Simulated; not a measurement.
# ILiO4As2F, r2SCAN: a self-consistent calculation at fixed positions

Program: an electronic-structure code (development build), plane waves with its own PAW datasets. The cell is a crystal's, with a point defect. It was generated, and needn't be a real material.

## Input

Lengths are in Å, energies in eV and positions fractional. Keys for the starting density, mixing and convergence are left out.

```yaml
crystal:
  lattice:
    - [3.605454, -0.029582, 0.004057]
    - [-0.029582, 3.796673, -0.063322]
    - [0.009983, -0.155793, 8.975957]
  atoms:
    - { symbol: I, position: [0.059364, 0.056062, 0.460469] }
    - { symbol: Li, position: [0.007843, 0.969077, 0.010247] }
    - { symbol: O, position: [0.496799, 0.023673, 0.862108] }
    - { symbol: O, position: [0.003071, 0.523528, 0.861631] }
    - { symbol: O, position: [0.510606, 0.941764, 0.131207] }
    - { symbol: O, position: [0.01861, 0.451218, 0.167922] }
    - { symbol: As, position: [0.506401, 0.474539, 0.753629] }
    - { symbol: As, position: [0.54522, 0.504483, 0.271754] }
    - { symbol: F, position: [0.119507, 0.925701, 0.232247] }
kpoints:
  mp_grid: { grid: [5, 5, 2], shift: [0.5, 0.5, 0.5] }
magnetization:
  spin_polarized: false
scf:
  occupations: { method: gaussian, width: 0.0217 }
  lower_state_search: "off"
hamiltonian:
  pseudopotentials: { kind: paw }
  xc: r2scan
basis:
  ecutwfc: 500
```

## Result

- Free energy: -20534.1896 eV per cell, -2281.5766 eV per atom (its zero depends on the PAW datasets)
- Energy extrapolated to zero smearing: -20534.1876 eV per cell
- Valence electrons: 81
- k-points at the start of the run: 25
- Spin: not polarised

Electrons near each atom are the smooth valence density's integral over a sphere (radii in Å: I 1.40, Li 1.40, O 0.95, As 1.40, F 0.96). The spheres may overlap, only waves up to 11 Å⁻¹ are summed, and the values aren't ionic charges.

| Atom | Electrons |
|---|---|
| I 1 | 15.14 |
| Li 2 | 3.12 |
| O 3 | 5.52 |
| O 4 | 5.55 |
| O 5 | 5.49 |
| O 6 | 5.62 |
| As 7 | 13.90 |
| As 8 | 13.96 |
| F 9 | 6.76 |

Long-wave Fourier components of the smooth valence density, as its integral over the cell times exp(-iG·r), in electrons:

| h k l | d, Å | Re | Im |
|---|---|---|---|
| 0 0 1 | 8.972 | 0.96 | -11.1 |
| 0 0 2 | 4.486 | -20.6 | 9.13 |
| 0 1 0 | 3.795 | -3.91 | -2.30 |
| 1 0 0 | 3.605 | -4.32 | -5.15 |
| 0 1 -1 | 3.538 | -9.28 | 11.8 |
| 0 1 1 | 3.453 | -2.03 | -2.17 |
| 1 0 1 | 3.347 | -9.38 | -5.10 |
| 1 0 -1 | 3.343 | -4.63 | 10.6 |
| 0 0 3 | 2.991 | -19.4 | -1.13 |
| 0 1 -2 | 2.947 | 23.6 | -2.89 |
| 0 1 2 | 2.850 | 28.2 | -3.33 |
| 1 0 2 | 2.813 | 22.4 | -1.53 |
| 1 0 -2 | 2.808 | 22.0 | -3.32 |
| 1 -1 0 | 2.635 | 14.6 | -7.15 |

This state isn't known to be the ground state.
